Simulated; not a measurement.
# Rb2TeBr6, a composed functional: a self-consistent calculation at fixed positions

Program: an electronic-structure code (development build), plane waves with its own PAW datasets. The cell is a known structure type with other elements put in, then strained and with its atoms displaced. It was generated, and needn't be a real material.

## Input

Lengths are in Å, energies in eV and positions fractional. Keys for the starting density, mixing and convergence are left out.

```yaml
crystal:
  lattice:
    - [0.053907, 5.432494, 5.444295]
    - [5.628172, -0.10939, 5.607592]
    - [5.575897, 5.543516, -0.057115]
  atoms:
    - { symbol: Rb, position: [0.222744, 0.286918, 0.239699] }
    - { symbol: Rb, position: [0.744405, 0.732739, 0.764423] }
    - { symbol: Te, position: [0.009636, 0.979534, 0.981323] }
    - { symbol: Br, position: [0.776877, 0.24743, 0.22919] }
    - { symbol: Br, position: [0.209252, 0.762705, 0.261018] }
    - { symbol: Br, position: [0.216942, 0.76266, 0.750551] }
    - { symbol: Br, position: [0.75849, 0.229523, 0.767925] }
    - { symbol: Br, position: [0.238571, 0.228241, 0.7788] }
    - { symbol: Br, position: [0.760152, 0.765069, 0.276222] }
kpoints:
  mp_grid: { grid: [3, 3, 3], shift: [0.5, 0.5, 0.0] }
magnetization:
  spin_polarized: false
scf:
  occupations: { method: cold, width: 0.046 }
  lower_state_search: "off"
hamiltonian:
  pseudopotentials: { kind: paw }
  xc: { exchange: { pbe: 0.5, rpbe: 0.5 }, correlation: pbe }
total_charge: 1
basis:
  ecutwfc: 420
```

## Result

- Free energy: -30254.8222 eV per cell, -3361.6469 eV per atom (its zero depends on the PAW datasets)
- Energy extrapolated to zero smearing: -30254.8232 eV per cell
- Valence electrons: 75
- k-points at the start of the run: 14
- Spin: not polarised

Electrons near each atom are the smooth valence density's integral over a sphere (radii in Å: Rb 1.40, Te 1.40, Br 1.40). The spheres may overlap, only waves up to 11 Å⁻¹ are summed, and the values aren't ionic charges.

| Atom | Electrons |
|---|---|
| Rb 1 | 7.42 |
| Rb 2 | 7.42 |
| Te 3 | 13.88 |
| Br 4 | 5.97 |
| Br 5 | 6.00 |
| Br 6 | 6.05 |
| Br 7 | 6.02 |
| Br 8 | 6.00 |
| Br 9 | 6.02 |

Long-wave Fourier components of the smooth valence density, as its integral over the cell times exp(-iG·r), in electrons:

| h k l | d, Å | Re | Im |
|---|---|---|---|
| 0 1 0 | 6.542 | 14.3 | 1.82 |
| 0 0 1 | 6.461 | 15.9 | 1.37 |
| 1 1 1 | 6.372 | 15.8 | 1.98 |
| 1 0 0 | 6.290 | 19.2 | -0.39 |
| 0 1 1 | 5.574 | 9.78 | 1.53 |
| 1 1 0 | 5.551 | 10.2 | 1.26 |
| 1 0 1 | 5.539 | 10.3 | -1.51 |
| 0 1 -1 | 4.001 | 13.6 | -3.83 |
| 1 2 1 | 3.971 | 13.3 | 4.45 |
| 1 1 2 | 3.931 | 12.6 | 0.47 |
| 1 -1 0 | 3.928 | 13.5 | -1.51 |
| 1 0 -1 | 3.896 | 13.5 | -0.27 |
| 2 1 1 | 3.845 | 13.6 | 3.38 |
| 1 2 0 | 3.402 | 10.2 | 1.91 |

This state isn't known to be the ground state.
